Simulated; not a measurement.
# Ag5S3PCl2, r2SCAN: a self-consistent calculation at fixed positions

Program: an electronic-structure code (development build), plane waves with its own PAW datasets. The cell is a crystal's, with a point defect. It was generated, and needn't be a real material.

## Input

Lengths are in Å, energies in eV and positions fractional. Keys for the starting density, mixing and convergence are left out.

```yaml
crystal:
  lattice:
    - [-7.558693, 0.027797, 0.042316]
    - [-0.035832, 0.043005, 6.493402]
    - [-0.038783, 5.806344, 3.284825]
  atoms:
    - { symbol: Ag, position: [0.487201, 0.431973, 0.955035] }
    - { symbol: Ag, position: [0.786476, 0.67969, 0.436098] }
    - { symbol: Ag, position: [0.25132, 0.081885, 0.619122] }
    - { symbol: Ag, position: [0.20849, 0.662987, 0.423354] }
    - { symbol: Ag, position: [0.781338, 0.047125, 0.677758] }
    - { symbol: S, position: [0.0049, 0.393259, 0.723874] }
    - { symbol: S, position: [0.034041, 0.04371, 0.293935] }
    - { symbol: P, position: [0.024479, 0.412038, 0.987056] }
    - { symbol: S, position: [0.179721, 0.684865, 0.935971] }
    - { symbol: Cl, position: [0.486785, 0.935822, 0.331243] }
    - { symbol: Cl, position: [0.52938, 0.295154, 0.633034] }
kpoints:
  mp_grid: { grid: [3, 3, 3], shift: [0.5, 0.5, 0.0] }
magnetization:
  spin_polarized: true
scf:
  occupations: { method: fermi_dirac }
hamiltonian:
  pseudopotentials: { kind: paw }
  xc: r2scan
total_charge: 2
basis:
  ecutwfc: 500
```

## Result

- Free energy: -43675.3374 eV per cell, -3970.4852 eV per atom (its zero depends on the PAW datasets)
- Energy extrapolated to zero smearing: -43675.3172 eV per cell
- Valence electrons: 130
- k-points at the start of the run: 14
- Spin: collinear, with every site's spin moment under 0.01 μB

Electrons near each atom are the smooth valence density's integral over a sphere (radii in Å: Ag 1.40, S 1.32, P 1.39, Cl 1.28). The spheres may overlap, only waves up to 11 Å⁻¹ are summed, and the values aren't ionic charges.

| Atom | Electrons |
|---|---|
| Ag 1 | 17.67 |
| Ag 2 | 17.79 |
| Ag 3 | 17.83 |
| Ag 4 | 17.86 |
| Ag 5 | 17.76 |
| S 6 | 5.70 |
| S 7 | 5.14 |
| P 8 | 5.24 |
| S 9 | 5.37 |
| Cl 10 | 6.10 |
| Cl 11 | 6.18 |

Long-wave Fourier components of the smooth valence density, as its integral over the cell times exp(-iG·r), in electrons:

| h k l | d, Å | Re | Im |
|---|---|---|---|
| 1 0 0 | 7.558 | -1.58 | -7.69 |
| 0 0 1 | 5.784 | -34.6 | 18.2 |
| 0 1 1 | 5.694 | 5.74 | -7.63 |
| 0 1 0 | 5.630 | -0.67 | 4.26 |
| 1 0 1 | 4.609 | -18.4 | -4.35 |
| 1 0 -1 | 4.578 | -10.1 | 1.74 |
| 1 1 1 | 4.577 | 12.6 | 11.0 |
| 1 1 0 | 4.529 | 6.88 | 15.6 |
| 1 -1 -1 | 4.519 | 8.74 | 1.36 |
| 1 -1 0 | 4.502 | 7.96 | -7.46 |
| 2 0 0 | 3.779 | -23.4 | 1.22 |
| 0 1 2 | 3.335 | -61.9 | -17.9 |
| 0 1 -1 | 3.296 | -42.5 | -28.2 |
| 0 2 1 | 3.246 | 10.4 | 54.2 |

This state isn't known to be the ground state.
